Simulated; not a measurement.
# Ba2Sb2Ag2, r2SCAN: a self-consistent calculation at fixed positions

Program: an electronic-structure code (development build), plane waves with its own PAW datasets. The cell is a known structure type with other elements put in, then strained and with its atoms displaced. It was generated, and needn't be a real material.

## Input

Lengths are in Å, energies in eV and positions fractional. Keys for the starting density, mixing and convergence are left out.

```yaml
crystal:
  lattice:
    - [2.332452, 4.035387, -0.027137]
    - [-2.356756, 4.049419, -0.02545]
    - [-0.003312, -0.059615, 9.155661]
  atoms:
    - { symbol: Ba, position: [0.012063, 0.967883, 0.026237] }
    - { symbol: Ba, position: [0.989636, 0.978115, 0.491491] }
    - { symbol: Sb, position: [0.326245, 0.341488, 0.238583] }
    - { symbol: Sb, position: [0.684407, 0.653926, 0.769] }
    - { symbol: Ag, position: [0.30754, 0.351262, 0.724037] }
    - { symbol: Ag, position: [0.665319, 0.655091, 0.237925] }
kpoints:
  mp_grid: { grid: [5, 5, 2], shift: [0.0, 0.5, 0.0] }
magnetization:
  spin_polarized: false
scf:
  occupations: { method: fermi_dirac }
  lower_state_search: "off"
hamiltonian:
  pseudopotentials: { kind: paw }
  xc: r2scan
basis:
  ecutwfc: 500
```

## Result

- Free energy: -40139.7630 eV per cell, -6689.9605 eV per atom (its zero depends on the PAW datasets)
- Energy extrapolated to zero smearing: -40139.7543 eV per cell
- Valence electrons: 88
- k-points at the start of the run: 26
- Spin: not polarised

Electrons near each atom are the smooth valence density's integral over a sphere (radii in Å: Ba 1.40, Sb 1.40, Ag 1.40). The spheres may overlap, only waves up to 11 Å⁻¹ are summed, and the values aren't ionic charges.

| Atom | Electrons |
|---|---|
| Ba 1 | 7.42 |
| Ba 2 | 7.37 |
| Sb 3 | 13.38 |
| Sb 4 | 13.26 |
| Ag 5 | 18.19 |
| Ag 6 | 18.25 |

Long-wave Fourier components of the smooth valence density, as the integral over the cell of the density times exp(-iG·r), in electrons:

| h k l | d, Å | Re | Im |
|---|---|---|---|
| 0 0 1 | 9.155 | 1.04 | -2.07 |
| 0 0 2 | 4.577 | -42.0 | -7.67 |
| 0 1 0 | 4.067 | -19.3 | 1.94 |
| 1 0 0 | 4.046 | -12.0 | -0.87 |
| 1 1 0 | 4.042 | -15.5 | 1.02 |
| 0 1 -1 | 3.725 | -6.59 | 5.10 |
| 1 1 -1 | 3.716 | 6.60 | -0.85 |
| 1 0 -1 | 3.710 | -7.42 | 1.07 |
| 0 1 1 | 3.708 | 5.72 | 1.88 |
| 1 0 1 | 3.691 | 6.17 | 4.85 |
| 1 1 1 | 3.680 | -7.04 | -6.58 |
| 0 0 3 | 3.052 | -2.23 | -0.69 |
| 1 1 -2 | 3.050 | 23.0 | 0.22 |
| 0 1 -2 | 3.049 | 35.2 | -1.58 |

This state isn't known to be the ground state.
